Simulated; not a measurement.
# LiBC4Cl4, revPBE: a self-consistent calculation at fixed positions

Program: an electronic-structure code (development build), plane waves with its own PAW datasets. The cell is a known structure type with other elements put in, at an estimated volume. It was generated, and needn't be a real material.

## Input

Lengths are in Å, energies in eV and positions fractional. Keys for the starting density, mixing and convergence are left out.

```yaml
crystal:
  lattice:
    - [6.759003, 0.0, 0.0]
    - [0.0, 6.759003, 0.0]
    - [0.0, 0.0, 6.759003]
  atoms:
    - { symbol: Li, position: [0.5, 0.5, 0.5] }
    - { symbol: B, position: [0.0, 0.0, 0.0] }
    - { symbol: C, position: [0.83314, 0.16686, 0.16686] }
    - { symbol: C, position: [0.16686, 0.16686, 0.83314] }
    - { symbol: C, position: [0.16686, 0.83314, 0.16686] }
    - { symbol: C, position: [0.83314, 0.83314, 0.83314] }
    - { symbol: Cl, position: [0.7129, 0.2871, 0.2871] }
    - { symbol: Cl, position: [0.2871, 0.2871, 0.7129] }
    - { symbol: Cl, position: [0.2871, 0.7129, 0.2871] }
    - { symbol: Cl, position: [0.7129, 0.7129, 0.7129] }
kpoints:
  mp_grid: { grid: [3, 3, 3], shift: [0.5, 0.5, 0.5] }
magnetization:
  spin_polarized: false
scf:
  occupations: { method: fermi_dirac, width: 0.0553 }
  lower_state_search: "off"
hamiltonian:
  pseudopotentials: { kind: paw }
  xc: revpbe
basis:
  ecutwfc: 420
```

## Result

- Free energy: -5675.2411 eV per cell, -567.5241 eV per atom (its zero depends on the PAW datasets)
- Energy extrapolated to zero smearing: -5675.1692 eV per cell
- Valence electrons: 50
- k-points at the start of the run: 4
- Spin: not polarised

Electrons near each atom are the smooth valence density's integral over a sphere (radii in Å: Li 1.40, B 1.15, C 1.06, Cl 1.28). The spheres may overlap, only waves up to 11 Å⁻¹ are summed, and the values aren't ionic charges.

| Atom | Electrons |
|---|---|
| Li 1 | 2.48 |
| B 2 | 2.24 |
| C 3 | 4.25 |
| C 4 | 4.25 |
| C 5 | 4.25 |
| C 6 | 4.25 |
| Cl 7 | 6.95 |
| Cl 8 | 6.95 |
| Cl 9 | 6.95 |
| Cl 10 | 6.95 |

Long-wave Fourier components of the smooth valence density, as its integral over the cell times exp(-iG·r), in electrons:

| h k l | d, Å | Re | Im |
|---|---|---|---|
| 0 0 1 | 6.759 | 1.83 | 0.00 |
| 0 1 0 | 6.759 | 1.83 | 0.00 |
| 1 0 0 | 6.759 | 1.83 | 0.00 |
| 0 1 1 | 4.779 | 8.61 | 0.00 |
| 0 1 -1 | 4.779 | 8.61 | 0.00 |
| 1 0 1 | 4.779 | 8.61 | 0.00 |
| 1 0 -1 | 4.779 | 8.61 | 0.00 |
| 1 1 0 | 4.779 | 8.61 | 0.00 |
| 1 -1 0 | 4.779 | 8.61 | 0.00 |
| 1 1 1 | 3.902 | 0.94 | -24.0 |
| 1 1 -1 | 3.902 | 0.94 | 24.0 |
| 1 -1 1 | 3.902 | 0.94 | 24.0 |
| 1 -1 -1 | 3.902 | 0.94 | -24.0 |
| 0 0 2 | 3.380 | -16.0 | 0.00 |

This state isn't known to be the ground state.
